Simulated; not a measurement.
# C4Hf2B4, r2SCAN: a self-consistent calculation at fixed positions

Program: an electronic-structure code (development build), plane waves with its own PAW datasets. The cell is a known structure type with other elements put in, at an estimated volume. It was generated, and needn't be a real material.

## Input

Lengths are in Å, energies in eV and positions fractional. Keys for the starting density, mixing and convergence are left out.

```yaml
crystal:
  lattice:
    - [3.513774, 0.0, 0.0]
    - [0.0, 3.513774, 0.0]
    - [0.0, 0.0, 7.285073]
  atoms:
    - { symbol: C, position: [0.173, 0.5, 0.25] }
    - { symbol: C, position: [0.5, 0.827, 0.75] }
    - { symbol: C, position: [0.827, 0.5, 0.25] }
    - { symbol: C, position: [0.5, 0.173, 0.75] }
    - { symbol: Hf, position: [0.0, 0.0, 0.0] }
    - { symbol: Hf, position: [0.0, 0.0, 0.5] }
    - { symbol: B, position: [0.5, 0.226, 0.25] }
    - { symbol: B, position: [0.226, 0.5, 0.75] }
    - { symbol: B, position: [0.5, 0.774, 0.25] }
    - { symbol: B, position: [0.774, 0.5, 0.75] }
kpoints:
  mp_grid: { grid: [5, 5, 3], shift: [0.5, 0.5, 0.0] }
magnetization:
  spin_polarized: false
scf:
  occupations: { method: fermi_dirac, width: 0.1372 }
  lower_state_search: "off"
hamiltonian:
  pseudopotentials: { kind: paw }
  xc: r2scan
basis:
  ecutwfc: 500
```

## Result

- Free energy: -33095.7496 eV per cell, -3309.5750 eV per atom (its zero depends on the PAW datasets)
- Energy extrapolated to zero smearing: -33095.6809 eV per cell
- Valence electrons: 80
- k-points at the start of the run: 12
- Spin: not polarised

Electrons near each atom are the smooth valence density's integral over a sphere (radii in Å: C 1.06, Hf 1.40, B 1.15). The spheres may overlap, only waves up to 11 Å⁻¹ are summed, and the values aren't ionic charges.

| Atom | Electrons |
|---|---|
| C 1 | 5.13 |
| C 2 | 5.13 |
| C 3 | 5.13 |
| C 4 | 5.13 |
| Hf 5 | 23.95 |
| Hf 6 | 23.95 |
| B 7 | 4.18 |
| B 8 | 4.18 |
| B 9 | 4.18 |
| B 10 | 4.18 |

Long-wave Fourier components of the smooth valence density, as its integral over the cell times exp(-iG·r), in electrons:

| h k l | d, Å | Re | Im |
|---|---|---|---|
| 0 0 2 | 3.643 | 20.3 | 0.00 |
| 0 1 0 | 3.514 | 32.1 | 0.00 |
| 1 0 0 | 3.514 | 32.1 | 0.00 |
| 0 1 1 | 3.165 | 0.00 | 3.63 |
| 0 1 -1 | 3.165 | 0.00 | -3.63 |
| 1 0 1 | 3.165 | 0.00 | -3.63 |
| 1 0 -1 | 3.165 | 0.00 | 3.63 |
| 0 1 2 | 2.529 | 34.5 | 0.00 |
| 0 1 -2 | 2.529 | 34.5 | 0.00 |
| 1 0 2 | 2.529 | 34.5 | 0.00 |
| 1 0 -2 | 2.529 | 34.5 | 0.00 |
| 1 1 0 | 2.485 | 25.7 | 0.00 |
| 1 -1 0 | 2.485 | 25.7 | 0.00 |
| 1 1 2 | 2.053 | 28.1 | 0.00 |

This state isn't known to be the ground state.
